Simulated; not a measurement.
# Nb3P3, a composed functional: a self-consistent calculation at fixed positions

Program: an electronic-structure code (development build), plane waves with its own PAW datasets. The cell is a known structure type with other elements put in, at an estimated volume. It was generated, and needn't be a real material.

## Input

Lengths are in Å, energies in eV and positions fractional. Keys for the starting density, mixing and convergence are left out.

```yaml
crystal:
  lattice:
    - [2.86074874, 4.95495998, 0.0]
    - [-2.86074874, 4.95495998, 0.0]
    - [0.0, 0.0, 3.20889329]
  atoms:
    - { symbol: Nb, position: [0.0, 0.0, 0.0] }
    - { symbol: P, position: [0.5, 0.5, 0.0] }
    - { symbol: P, position: [0.5, 0.0, 0.0] }
    - { symbol: P, position: [0.0, 0.5, 0.0] }
    - { symbol: Nb, position: [0.3333, 0.3334, 0.5] }
    - { symbol: Nb, position: [0.6666, 0.6667, 0.5] }
kpoints:
  mp_grid: { grid: [4, 4, 6], shift: [0.0, 0.0, 0.5] }
magnetization:
  spin_polarized: false
scf:
  occupations: { method: fermi_dirac }
  lower_state_search: "off"
hamiltonian:
  pseudopotentials: { kind: paw }
  xc:
    exchange: { pbe: { weight: 1.0, kappa: 0.604, mu: 0.133 } }
    correlation: pbe
basis:
  ecutwfc: 420
```

## Result

- Free energy: -15693.7400 eV per cell, -2615.6233 eV per atom (its zero depends on the PAW datasets)
- Energy extrapolated to zero smearing: -15693.6747 eV per cell
- Valence electrons: 54
- k-points at the start of the run: 21
- Spin: not polarised

Electrons near each atom are the smooth valence density's integral over a sphere (radii in Å: Nb 1.40, P 1.39). The spheres may overlap, only waves up to 11 Å⁻¹ are summed, and the values aren't ionic charges.

| Atom | Electrons |
|---|---|
| Nb 1 | 11.07 |
| P 2 | 5.52 |
| P 3 | 5.51 |
| P 4 | 5.51 |
| Nb 5 | 12.31 |
| Nb 6 | 12.31 |

Long-wave Fourier components of the smooth valence density, as its integral over the cell times exp(-iG·r), in electrons:

| h k l | d, Å | Re | Im |
|---|---|---|---|
| 0 1 0 | 4.955 | -3.51 | 0.00 |
| 1 0 0 | 4.955 | -3.51 | 0.00 |
| 1 1 0 | 4.955 | -3.51 | 0.00 |
| 0 0 1 | 3.209 | -1.42 | 0.00 |
| 1 -1 0 | 2.861 | 17.7 | 0.01 |
| 1 2 0 | 2.861 | 17.7 | 0.00 |
| 2 1 0 | 2.861 | 17.7 | 0.00 |
| 0 1 1 | 2.693 | 10.5 | 0.00 |
| 0 1 -1 | 2.693 | 10.5 | 0.00 |
| 1 0 1 | 2.693 | 10.5 | 0.00 |
| 1 0 -1 | 2.693 | 10.5 | 0.00 |
| 1 1 1 | 2.693 | 10.5 | 0.00 |
| 1 1 -1 | 2.693 | 10.5 | 0.00 |
| 0 2 0 | 2.478 | 3.18 | 0.00 |

This state isn't known to be the ground state.
